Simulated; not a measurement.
# TiCuS2, HSE06: a self-consistent calculation at fixed positions

Program: an electronic-structure code (development build), plane waves with its own PAW datasets. The cell is a known structure type with other elements put in, at an estimated volume. It was generated, and needn't be a real material.

## Input

Lengths are in Å, energies in eV and positions fractional. Keys for the starting density, mixing and convergence are left out.

```yaml
crystal:
  lattice:
    - [1.73788622, 3.01010508, 0.0]
    - [-1.73788622, 3.01010508, 0.0]
    - [0.0, -2.00673606, 6.21064279]
  atoms:
    - { symbol: Ti, position: [0.1475, 0.1475, 0.4425], spin: 0.7 }
    - { symbol: Cu, position: [0.0, 0.0, 0.0], spin: 0.7 }
    - { symbol: S, position: [0.2661, 0.2661, 0.7983] }
    - { symbol: S, position: [0.7417, 0.7417, 0.2251] }
  symmetry: { detect: false, time_reversal: true }
kpoints:
  mp_grid: { grid: [6, 6, 3], shift: [0, 0, 0] }
magnetization:
  spin_polarized: true
scf:
  occupations: { method: fermi_dirac, width: 0.0236 }
hamiltonian:
  pseudopotentials: { kind: paw }
  xc: hse06
basis:
  ecutwfc: 420
```

## Result

- Free energy: -10930.7958 eV per cell, -2732.6989 eV per atom (its zero depends on the PAW datasets)
- Valence electrons: 43
- Spin: collinear
- Total spin moment of the cell: about 1.0 μB

Electrons near each atom are the smooth valence density's integral over a sphere (radii in Å: Ti 1.40, Cu 1.40, S 1.32). The spheres may overlap, only waves up to 11 Å⁻¹ are summed, and the values aren't ionic charges. The spin moments are the program's own, from other spheres that don't overlap.

| Atom | Electrons | Spin moment, μB |
|---|---|---|
| Ti 1 | 11.04 | 0.63 |
| Cu 2 | 18.79 | 0.01 |
| S 3 | 5.56 | -0.04 |
| S 4 | 5.63 | 0.00 |

Long-wave Fourier components of the smooth valence density, as its integral over the cell times exp(-iG·r), in electrons:

| h k l | d, Å | Re | Im |
|---|---|---|---|
| 0 0 1 | 6.211 | 10.3 | -3.74 |
| 0 0 2 | 3.105 | 15.2 | 5.66 |
| 0 1 0 | 2.972 | 18.5 | -5.78 |
| 1 0 0 | 2.972 | 18.5 | -5.78 |
| 1 1 -1 | 2.972 | 18.5 | 5.75 |
| 0 1 -1 | 2.864 | 7.55 | 6.48 |
| 1 0 -1 | 2.864 | 7.55 | 6.48 |
| 1 1 0 | 2.864 | 7.53 | -6.46 |
| 0 1 1 | 2.528 | 11.6 | 3.00 |
| 1 0 1 | 2.528 | 11.6 | 3.00 |
| 1 1 -2 | 2.528 | 11.7 | -2.95 |
| 0 1 -2 | 2.342 | 11.4 | -5.87 |
| 1 0 -2 | 2.342 | 11.4 | -5.87 |
| 1 1 1 | 2.342 | 11.4 | 5.90 |

This state isn't known to be the ground state. A hybrid can settle in a wrong state on a partly filled d or f shell, so these values are doubtful.
